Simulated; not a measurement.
# CCo, a composed functional: a self-consistent calculation at fixed positions

Program: an electronic-structure code (development build), plane waves with its own PAW datasets. The cell is a known structure type with other elements put in, then strained and with its atoms displaced. It was generated, and needn't be a real material.

## Input

Lengths are in Å, energies in eV and positions fractional. Keys for the starting density, mixing and convergence are left out.

```yaml
crystal:
  lattice:
    - [0.021376, 1.925884, 1.875029]
    - [1.942356, -0.008333, 1.904738]
    - [1.939867, 1.953105, -0.005844]
  atoms:
    - { symbol: C, position: [0.967657, 0.992906, 0.023233] }
    - { symbol: Co, position: [0.502341, 0.521909, 0.497259], spin: 3.0 }
kpoints:
  mp_grid: { grid: [8, 8, 8], shift: [0, 0, 0] }
magnetization:
  spin_polarized: true
scf:
  occupations: { method: fermi_dirac, width: 0.0514 }
hamiltonian:
  pseudopotentials: { kind: paw }
  xc: { exchange: pbe, correlation: pbe, exx: { coeff: 0.28 } }
basis:
  ecutwfc: 420
```

## Result

- Free energy: -5372.6324 eV per cell, -2686.3162 eV per atom (its zero depends on the PAW datasets)
- Energy extrapolated to zero smearing: -5372.6323 eV per cell
- Valence electrons: 21
- k-points at the start of the run: 260
- Spin: collinear
- Total spin moment of the cell: about 0.8 μB

Electrons near each atom are the smooth valence density's integral over a sphere (radii in Å: C 1.06, Co 1.39). The spheres may overlap, only waves up to 11 Å⁻¹ are summed, and the values aren't ionic charges. The spin moments are the program's own, from other spheres that don't overlap.

| Atom | Electrons | Spin moment, μB |
|---|---|---|
| C 1 | 4.22 | 0.10 |
| Co 2 | 18.52 | 0.59 |

Long-wave Fourier components of the smooth valence density, as its integral over the cell times exp(-iG·r), in electrons:

| h k l | d, Å | Re | Im |
|---|---|---|---|
| 0 1 0 | 2.235 | -8.84 | 1.54 |
| 0 0 1 | 2.231 | -8.95 | -0.43 |
| 1 1 1 | 2.222 | -8.82 | 1.60 |
| 1 0 0 | 2.189 | -8.86 | 0.49 |
| 1 0 1 | 1.943 | 10.4 | 0.09 |
| 0 1 1 | 1.930 | 10.3 | -1.23 |
| 1 1 0 | 1.893 | 10.0 | -1.13 |
| 1 1 2 | 1.376 | 6.54 | -0.75 |
| 0 1 -1 | 1.369 | 6.42 | -0.89 |
| 1 -1 0 | 1.363 | 6.42 | 0.81 |
| 1 2 1 | 1.360 | 6.24 | -1.61 |
| 2 1 1 | 1.343 | 6.23 | -0.81 |
| 1 0 -1 | 1.343 | 6.34 | -0.09 |
| 1 0 2 | 1.176 | -4.70 | -0.13 |

This state isn't known to be the ground state.
